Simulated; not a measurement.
# C3OH4F4, r2SCAN50: a self-consistent calculation at fixed positions

Program: an electronic-structure code (development build), plane waves with its own PAW datasets. The system is an isolated atom, molecule or cluster in a periodic box.

## Input

Lengths are in Å, energies in eV and positions fractional. Keys for the starting density, mixing and convergence are left out.

```yaml
crystal:
  lattice:
    - [12.991168, 0.0, 0.0]
    - [0.0, 13.608038, 0.0]
    - [0.0, 0.0, 12.074204]
  atoms:
    - { symbol: C, position: [0.43316742, 0.607015266, 0.538807888] }
    - { symbol: O, position: [0.509705729, 0.564366155, 0.606515638] }
    - { symbol: C, position: [0.566703672, 0.50404081, 0.537287606] }
    - { symbol: C, position: [0.506621289, 0.415712131, 0.481439257] }
    - { symbol: H, position: [0.452540463, 0.641441868, 0.474910644] }
    - { symbol: H, position: [0.365710813, 0.54335137, 0.517051658] }
    - { symbol: H, position: [0.384991644, 0.650867346, 0.597332938] }
    - { symbol: F, position: [0.606365769, 0.551049517, 0.441351853] }
    - { symbol: H, position: [0.634289187, 0.478605976, 0.576881262] }
    - { symbol: F, position: [0.450434305, 0.387941935, 0.556369327] }
    - { symbol: F, position: [0.462022295, 0.439511496, 0.393484362] }
    - { symbol: F, position: [0.582626699, 0.349132654, 0.445333178] }
kpoints:
  mp_grid: { grid: [1, 1, 1], shift: [0, 0, 0] }
magnetization:
  spin_polarized: false
scf:
  occupations: { method: fermi_dirac, width: 0.0264 }
hamiltonian:
  pseudopotentials: { kind: paw }
  xc: r2scan50
basis:
  ecutwfc: 500
```

## Result

- Free energy: -4617.4876 eV per cell, -384.7906 eV per atom (its zero depends on the PAW datasets)
- Valence electrons: 50
- k-points at the start of the run: 1
- Spin: not polarised

Electrons near each atom are the smooth valence density's integral over a sphere (radii in Å: C 1.06, O 0.95, H 0.66, F 0.96). The spheres may overlap, only waves up to 11 Å⁻¹ are summed, and the values aren't ionic charges.

| Atom | Electrons |
|---|---|
| C 1 | 4.79 |
| O 2 | 6.04 |
| C 3 | 5.01 |
| C 4 | 6.46 |
| H 5 | 1.11 |
| H 6 | 0.72 |
| H 7 | 0.86 |
| F 8 | 6.86 |
| H 9 | 0.94 |
| F 10 | 7.07 |
| F 11 | 7.03 |
| F 12 | 6.87 |

Long-wave Fourier components of the smooth valence density, as its integral over the cell times exp(-iG·r), in electrons:

| h k l | d, Å | Re | Im |
|---|---|---|---|
| 0 1 0 | 13.608 | -41.0 | -5.91 |
| 1 0 0 | 12.991 | -44.4 | 3.66 |
| 0 0 1 | 12.074 | -44.1 | -0.80 |
| 1 1 0 | 9.397 | 37.8 | 2.56 |
| 1 -1 0 | 9.397 | 35.2 | -8.95 |
| 0 1 1 | 9.032 | 32.4 | 6.12 |
| 0 1 -1 | 9.032 | 39.7 | 4.92 |
| 1 0 1 | 8.844 | 41.5 | -3.14 |
| 1 0 -1 | 8.844 | 36.8 | -3.94 |
| 1 1 1 | 7.416 | -31.3 | -2.69 |
| 1 1 -1 | 7.416 | -35.2 | -1.89 |
| 1 -1 1 | 7.416 | -35.5 | 8.32 |
| 1 -1 -1 | 7.416 | -25.7 | 8.58 |
| 0 2 0 | 6.804 | 20.1 | 6.64 |

This state isn't known to be the ground state.
